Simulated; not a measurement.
# Tl2Br2, r2SCAN: a self-consistent calculation at fixed positions

Program: an electronic-structure code (development build), plane waves with its own PAW datasets. The cell is a known structure type with other elements put in, at an estimated volume, with no exact symmetry. It was generated, and needn't be a real material.

## Input

Lengths are in Å, energies in eV and positions fractional. Keys for the starting density, mixing and convergence are left out.

```yaml
crystal:
  lattice:
    - [3.98328844, -0.06097275, -3.93299194]
    - [-0.04086628, 3.95995006, 0.02010547]
    - [3.99454445, -0.02076081, 3.94424794]
  atoms:
    - { symbol: Tl, position: [0.992932, 0.976093, 0.973498] }
    - { symbol: Tl, position: [0.482257, 0.001014, 0.518138] }
    - { symbol: Br, position: [0.993362, 0.4865, 0.506603] }
    - { symbol: Br, position: [0.506957, 0.491189, 0.002093] }
kpoints:
  mp_grid: { grid: [3, 5, 3], shift: [0.5, 0.5, 0.0] }
magnetization:
  spin_polarized: false
scf:
  occupations: { method: fermi_dirac }
  lower_state_search: "off"
hamiltonian:
  pseudopotentials: { kind: paw }
  xc: r2scan
basis:
  ecutwfc: 500
```

## Result

- Free energy: -28506.7319 eV per cell, -7126.6830 eV per atom (its zero depends on the PAW datasets)
- Energy extrapolated to zero smearing: -28506.7319 eV per cell
- Valence electrons: 40
- k-points at the start of the run: 23
- Spin: not polarised

Electrons near each atom are the smooth valence density's integral over a sphere (radii in Å: Tl 1.40, Br 1.40). The spheres may overlap, only waves up to 11 Å⁻¹ are summed, and the values aren't ionic charges.

| Atom | Electrons |
|---|---|
| Tl 1 | 11.13 |
| Tl 2 | 11.13 |
| Br 3 | 6.07 |
| Br 4 | 6.07 |

Long-wave Fourier components of the smooth valence density, as the integral over the cell of the density times exp(-iG·r), in electrons:

| h k l | d, Å | Re | Im |
|---|---|---|---|
| 0 0 1 | 5.613 | -0.06 | 3.08 |
| 1 0 0 | 5.596 | 0.06 | -0.23 |
| 1 0 1 | 3.988 | 8.72 | 2.05 |
| 0 1 0 | 3.959 | 8.82 | 0.65 |
| 1 0 -1 | 3.938 | 8.61 | 0.66 |
| 1 -1 0 | 3.266 | 0.00 | -1.86 |
| 0 1 -1 | 3.246 | 0.02 | -0.73 |
| 0 1 1 | 3.224 | -0.31 | 3.19 |
| 1 1 0 | 3.200 | -0.07 | 0.27 |
| 1 -1 1 | 2.839 | 18.2 | -0.10 |
| 1 -1 -1 | 2.807 | 17.5 | -0.47 |
| 0 0 2 | 2.807 | 17.4 | 0.36 |
| 2 0 0 | 2.798 | 17.7 | 1.96 |
| 1 1 1 | 2.781 | 17.3 | 2.39 |

This state isn't known to be the ground state.
